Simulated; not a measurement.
# O10Sr2CsTa3, r2SCAN: a self-consistent calculation at fixed positions

Program: an electronic-structure code (development build), plane waves with its own PAW datasets. The cell is strained, with displaced atoms. It was generated, and needn't be a real material.

## Input

Lengths are in Å, energies in eV and positions fractional. Keys for the starting density, mixing and convergence are left out.

```yaml
crystal:
  lattice:
    - [3.97454639, -0.01211605, 0.01517431]
    - [-0.01211605, 3.9201705, -0.0132044]
    - [0.06046335, -0.05261406, 15.79936515]
  atoms:
    - { symbol: O, position: [0.00345878, 0.48473447, 0.25323307] }
    - { symbol: O, position: [0.45806871, 0.02104076, 0.26197311] }
    - { symbol: O, position: [0.98655721, 0.50496494, 0.74197903] }
    - { symbol: O, position: [0.52463521, 0.98196024, 0.74435978] }
    - { symbol: Sr, position: [0.4721073, 0.52406283, 0.14567301] }
    - { symbol: Sr, position: [0.49810569, 0.49812107, 0.8568854] }
    - { symbol: O, position: [0.02345364, 0.00292451, 0.39640001] }
    - { symbol: O, position: [0.97615833, 0.00429107, 0.60577334] }
    - { symbol: Cs, position: [0.51058736, 0.45777657, 0.50074563] }
    - { symbol: Ta, position: [0.98607729, 0.02029048, 0.28660071] }
    - { symbol: Ta, position: [0.9595449, 0.99945396, 0.71893035] }
    - { symbol: O, position: [0.98229883, 0.98766451, 0.12227369] }
    - { symbol: O, position: [0.01963869, 0.99722478, 0.87500195] }
    - { symbol: O, position: [0.02300548, 0.4812299, 0.9983697] }
    - { symbol: O, position: [0.51915654, 0.99520411, 0.00321418] }
    - { symbol: Ta, position: [0.98203052, 0.9842582, 0.00263863] }
kpoints:
  mp_grid: { grid: [5, 5, 2], shift: [0.0, 0.0, 0.5] }
magnetization:
  spin_polarized: false
scf:
  occupations: { method: fermi_dirac, width: 0.0512 }
  lower_state_search: "off"
hamiltonian:
  pseudopotentials: { kind: paw }
  xc: r2scan
basis:
  ecutwfc: 500
```

## Result

- Free energy: -48338.8778 eV per cell, -3021.1799 eV per atom (its zero depends on the PAW datasets)
- Energy extrapolated to zero smearing: -48338.8778 eV per cell
- Valence electrons: 128
- k-points at the start of the run: 25
- Spin: not polarised

Electrons near each atom are the smooth valence density's integral over a sphere (radii in Å: O 0.95, Sr 1.40, Cs 1.40, Ta 1.40). The spheres may overlap, only waves up to 11 Å⁻¹ are summed, and the values aren't ionic charges.

| Atom | Electrons |
|---|---|
| O 1 | 5.83 |
| O 2 | 5.82 |
| O 3 | 5.83 |
| O 4 | 5.89 |
| Sr 5 | 8.02 |
| Sr 6 | 8.01 |
| O 7 | 5.79 |
| O 8 | 5.75 |
| Cs 9 | 6.69 |
| Ta 10 | 12.12 |
| Ta 11 | 12.26 |
| O 12 | 5.79 |
| O 13 | 5.73 |
| O 14 | 5.85 |
| O 15 | 5.86 |
| Ta 16 | 12.18 |

Long-wave Fourier components of the smooth valence density, as the integral over the cell of the density times exp(-iG·r), in electrons:

| h k l | d, Å | Re | Im |
|---|---|---|---|
| 0 0 1 | 15.799 | 20.4 | -0.04 |
| 0 0 2 | 7.899 | -14.5 | 0.27 |
| 0 0 3 | 5.266 | 12.9 | -1.15 |
| 1 0 0 | 3.974 | 28.8 | 2.52 |
| 0 0 4 | 3.950 | 24.1 | -1.55 |
| 0 1 0 | 3.920 | 28.9 | -1.19 |
| 1 0 1 | 3.861 | -3.58 | -0.86 |
| 1 0 -1 | 3.847 | 6.19 | -0.56 |
| 0 1 -1 | 3.811 | 2.59 | 2.83 |
| 0 1 1 | 3.799 | -1.26 | 2.75 |
| 1 0 2 | 3.561 | -2.34 | -1.09 |
| 1 0 -2 | 3.540 | -7.44 | -0.65 |
| 0 1 -2 | 3.521 | -6.22 | -0.19 |
| 0 1 2 | 3.502 | -2.65 | 0.78 |

This state isn't known to be the ground state.
